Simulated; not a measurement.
# Nd2Ti2S2O5Y, a composed functional: a self-consistent calculation at fixed positions

Program: an electronic-structure code (development build), plane waves with its own PAW datasets. The cell is a crystal's, with a point defect. It was generated, and needn't be a real material.

## Input

Lengths are in Å, energies in eV and positions fractional. Keys for the starting density, mixing and convergence are left out.

```yaml
crystal:
  lattice:
    - [-0.033218, 4.09812, 0.031639]
    - [4.165436, -0.033218, 0.048941]
    - [1.919475, 1.937659, -11.888816]
  atoms:
    - { symbol: Nd, position: [0.344227, 0.335693, 0.332935] }
    - { symbol: Nd, position: [0.683731, 0.676092, 0.662317] }
    - { symbol: Ti, position: [0.100667, 0.070631, 0.842066] }
    - { symbol: Ti, position: [0.921277, 0.9388, 0.152005] }
    - { symbol: S, position: [0.208538, 0.215866, 0.581834] }
    - { symbol: S, position: [0.802074, 0.767593, 0.40751] }
    - { symbol: O, position: [0.605761, 0.092159, 0.80369] }
    - { symbol: O, position: [0.115925, 0.585718, 0.797613] }
    - { symbol: O, position: [0.406753, 0.923808, 0.192917] }
    - { symbol: O, position: [0.91707, 0.391958, 0.197549] }
    - { symbol: O, position: [0.009989, 0.983219, 0.003101] }
    - { symbol: "Y", position: [0.433026, 0.443494, 0.060737] }
kpoints:
  mp_grid: { grid: [5, 5, 2], shift: [0.5, 0.5, 0.5] }
magnetization:
  spin_polarized: false
scf:
  occupations: { method: fermi_dirac }
  lower_state_search: standard
hamiltonian:
  pseudopotentials: { kind: paw }
  xc: { exchange: r2scan, correlation: pbe }
total_charge: -1
basis:
  ecutwfc: 500
```

## Result

- Free energy: -28213.7038 eV per cell, -2351.1420 eV per atom (its zero depends on the PAW datasets)
- Energy extrapolated to zero smearing: -28213.2520 eV per cell
- Valence electrons: 106
- k-points at the start of the run: 25
- Spin: not polarised

Electrons near each atom are the smooth valence density's integral over a sphere (radii in Å: Nd 1.40, Ti 1.40, S 1.32, O 0.95, Y 1.40). The spheres may overlap, only waves up to 11 Å⁻¹ are summed, and the values aren't ionic charges.

| Atom | Electrons |
|---|---|
| Nd 1 | 11.50 |
| Nd 2 | 11.42 |
| Ti 3 | 11.15 |
| Ti 4 | 11.75 |
| S 5 | 5.41 |
| S 6 | 5.42 |
| O 7 | 5.69 |
| O 8 | 5.68 |
| O 9 | 5.73 |
| O 10 | 5.72 |
| O 11 | 5.81 |
| Y 12 | 8.95 |

Long-wave Fourier components of the smooth valence density, as its integral over the cell times exp(-iG·r), in electrons:

| h k l | d, Å | Re | Im |
|---|---|---|---|
| 0 0 1 | 11.925 | 12.8 | -4.14 |
| 0 0 2 | 5.963 | -19.6 | -7.03 |
| 0 1 0 | 4.119 | 7.94 | -3.11 |
| 0 1 1 | 4.085 | 6.78 | -0.18 |
| 1 0 0 | 4.049 | 7.40 | -4.10 |
| 1 0 1 | 4.027 | 7.14 | -1.40 |
| 0 0 3 | 3.975 | -8.57 | -7.46 |
| 0 1 -1 | 3.726 | 16.1 | -4.58 |
| 1 0 -1 | 3.666 | 11.7 | -5.98 |
| 0 1 2 | 3.653 | 10.1 | 2.43 |
| 1 0 2 | 3.619 | 12.4 | 0.53 |
| 0 1 -2 | 3.175 | -10.0 | -2.13 |
| 1 0 -2 | 3.133 | -10.9 | -2.90 |
| 0 1 3 | 3.100 | -12.5 | 5.81 |

This state isn't known to be the ground state.
